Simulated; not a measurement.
# Ga8Ti4Er2, a composed functional: a self-consistent calculation at fixed positions

Program: an electronic-structure code (development build), plane waves with its own PAW datasets. The cell is a slab in vacuum. It was generated, and needn't be a real material.

## Input

Lengths are in Å, energies in eV and positions fractional. Keys for the starting density, mixing and convergence are left out.

```yaml
crystal:
  lattice:
    - [5.604076, 0.0, 0.0]
    - [-1.409578, 5.245097, 0.0]
    - [0.0, 0.0, 16.954676]
  atoms:
    - { symbol: Ga, position: [0.318861, 0.317125, 0.197318] }
    - { symbol: Ga, position: [0.749694, 0.968153, 0.426836] }
    - { symbol: Ga, position: [0.727279, 0.704853, 0.197417] }
    - { symbol: Ga, position: [0.102445, 0.351887, 0.43635] }
    - { symbol: Ga, position: [0.083, 0.330684, 0.040968] }
    - { symbol: Ga, position: [0.481087, 0.953471, 0.290519] }
    - { symbol: Ga, position: [0.686918, 0.917861, 0.045012] }
    - { symbol: Ga, position: [0.108791, 0.580151, 0.287324] }
    - { symbol: Ti, position: [0.603786, 0.412144, 0.054602] }
    - { symbol: Ti, position: [0.025994, 0.063049, 0.299831] }
    - { symbol: Ti, position: [0.812671, 0.206555, 0.181913] }
    - { symbol: Ti, position: [0.214505, 0.872892, 0.416031] }
    - { symbol: Er, position: [0.21259, 0.803864, 0.11698] }
    - { symbol: Er, position: [0.635147, 0.461663, 0.351255] }
kpoints:
  mp_grid: { grid: [4, 4, 1], shift: [0.5, 0.5, 0.0] }
magnetization:
  spin_polarized: false
scf:
  occupations: { method: fermi_dirac }
  lower_state_search: "off"
hamiltonian:
  pseudopotentials: { kind: paw }
  xc: { exchange: { b88: 0.78, slater: 0.22 }, correlation: pbe }
basis:
  ecutwfc: 420
```

## Result

- Free energy: -64172.7824 eV per cell, -4583.7702 eV per atom (its zero depends on the PAW datasets)
- Energy extrapolated to zero smearing: -64172.0515 eV per cell
- Valence electrons: 196
- k-points at the start of the run: 8
- Spin: not polarised

Electrons near each atom are the smooth valence density's integral over a sphere (radii in Å: Ga 1.40, Ti 1.40, Er 1.40). The spheres may overlap, only waves up to 11 Å⁻¹ are summed, and the values aren't ionic charges.

| Atom | Electrons |
|---|---|
| Ga 1 | 12.26 |
| Ga 2 | 12.11 |
| Ga 3 | 12.23 |
| Ga 4 | 12.06 |
| Ga 5 | 11.98 |
| Ga 6 | 12.34 |
| Ga 7 | 12.04 |
| Ga 8 | 12.35 |
| Ti 9 | 10.64 |
| Ti 10 | 11.15 |
| Ti 11 | 10.96 |
| Ti 12 | 10.83 |
| Er 13 | 20.01 |
| Er 14 | 20.07 |

Long-wave Fourier components of the smooth valence density, as its integral over the cell times exp(-iG·r), in electrons:

| h k l | d, Å | Re | Im |
|---|---|---|---|
| 0 0 1 | 16.955 | 8.88 | -130 |
| 0 0 2 | 8.477 | -10.3 | 2.34 |
| 0 0 3 | 5.652 | 16.2 | -40.8 |
| 1 0 0 | 5.412 | 5.73 | 1.58 |
| 0 1 0 | 5.245 | 0.17 | -0.16 |
| 1 0 1 | 5.156 | -4.80 | -1.41 |
| 1 0 -1 | 5.156 | -3.99 | 0.07 |
| 0 1 1 | 5.011 | 0.55 | 3.76 |
| 0 1 -1 | 5.011 | -5.67 | 0.76 |
| 1 0 2 | 4.562 | -1.30 | 2.17 |
| 1 0 -2 | 4.562 | 14.5 | 2.00 |
| 0 1 2 | 4.460 | 10.7 | -6.56 |
| 0 1 -2 | 4.460 | -1.62 | -3.16 |
| 1 -1 0 | 4.377 | -2.79 | 11.3 |

This state isn't known to be the ground state.
